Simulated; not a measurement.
# Si2Ru2Sm2, r2SCAN: a self-consistent calculation at fixed positions

Program: an electronic-structure code (development build), plane waves with its own PAW datasets. The cell is strained, with displaced atoms. It was generated, and needn't be a real material.

## Input

Lengths are in Å, energies in eV and positions fractional. Keys for the starting density, mixing and convergence are left out.

```yaml
crystal:
  lattice:
    - [4.183204, 0.001242, 0.001959]
    - [0.001242, 4.204087, -0.008518]
    - [0.003131, -0.013615, 6.666943]
  atoms:
    - { symbol: Si, position: [0.317381, 0.213558, 0.154722] }
    - { symbol: Si, position: [0.846168, 0.707208, 0.828619] }
    - { symbol: Ru, position: [0.7525, 0.25444, 0.987116], spin: 2.0 }
    - { symbol: Ru, position: [0.285841, 0.740493, 0.983834], spin: 2.0 }
    - { symbol: Sm, position: [0.238971, 0.272039, 0.660166], spin: 5.0 }
    - { symbol: Sm, position: [0.798457, 0.758223, 0.36151], spin: 5.0 }
kpoints:
  mp_grid: { grid: [4, 4, 3], shift: [0.0, 0.0, 0.0] }
magnetization:
  spin_polarized: true
scf:
  occupations: { method: fermi_dirac, width: 0.037 }
hamiltonian:
  pseudopotentials: { kind: paw }
  xc: r2scan
basis:
  ecutwfc: 500
```

## Result

- Free energy: -29578.7652 eV per cell, -4929.7942 eV per atom (its zero depends on the PAW datasets)
- Energy extrapolated to zero smearing: -29578.7512 eV per cell
- Valence electrons: 72
- k-points at the start of the run: 26
- Spin: collinear
- Total spin moment of the cell: about 12.3 μB

Electrons near each atom are the smooth valence density's integral over a sphere (radii in Å: Si 1.40, Ru 1.40, Sm 1.40). The spheres may overlap, only waves up to 11 Å⁻¹ are summed, and the values aren't ionic charges. The spin moments are the program's own, from other spheres that don't overlap.

| Atom | Electrons | Spin moment, μB |
|---|---|---|
| Si 1 | 4.06 | -0.02 |
| Si 2 | 4.34 | -0.02 |
| Ru 3 | 15.64 | -0.03 |
| Ru 4 | 15.65 | -0.03 |
| Sm 5 | 13.87 | 5.54 |
| Sm 6 | 13.76 | 5.74 |

Long-wave Fourier components of the smooth valence density, as its integral over the cell times exp(-iG·r), in electrons:

| h k l | d, Å | Re | Im |
|---|---|---|---|
| 0 0 1 | 6.667 | 15.7 | 3.93 |
| 0 1 0 | 4.204 | -2.17 | 0.06 |
| 1 0 0 | 4.183 | 2.01 | -0.38 |
| 0 1 -1 | 3.563 | -13.7 | 1.08 |
| 0 1 1 | 3.550 | 12.6 | -3.75 |
| 1 0 1 | 3.545 | 9.02 | -1.24 |
| 1 0 -1 | 3.542 | -18.2 | -0.20 |
| 0 0 2 | 3.333 | 13.6 | 4.49 |
| 1 1 0 | 2.966 | 0.32 | 2.23 |
| 1 -1 0 | 2.964 | -0.60 | 0.52 |
| 1 1 -1 | 2.712 | 23.9 | -4.20 |
| 1 -1 1 | 2.712 | -28.6 | 1.16 |
| 1 1 1 | 2.708 | 27.2 | -3.08 |
| 1 -1 -1 | 2.705 | -22.6 | 3.12 |

This state isn't known to be the ground state. An open f shell has many self-consistent states, and a run often ends in a higher one.
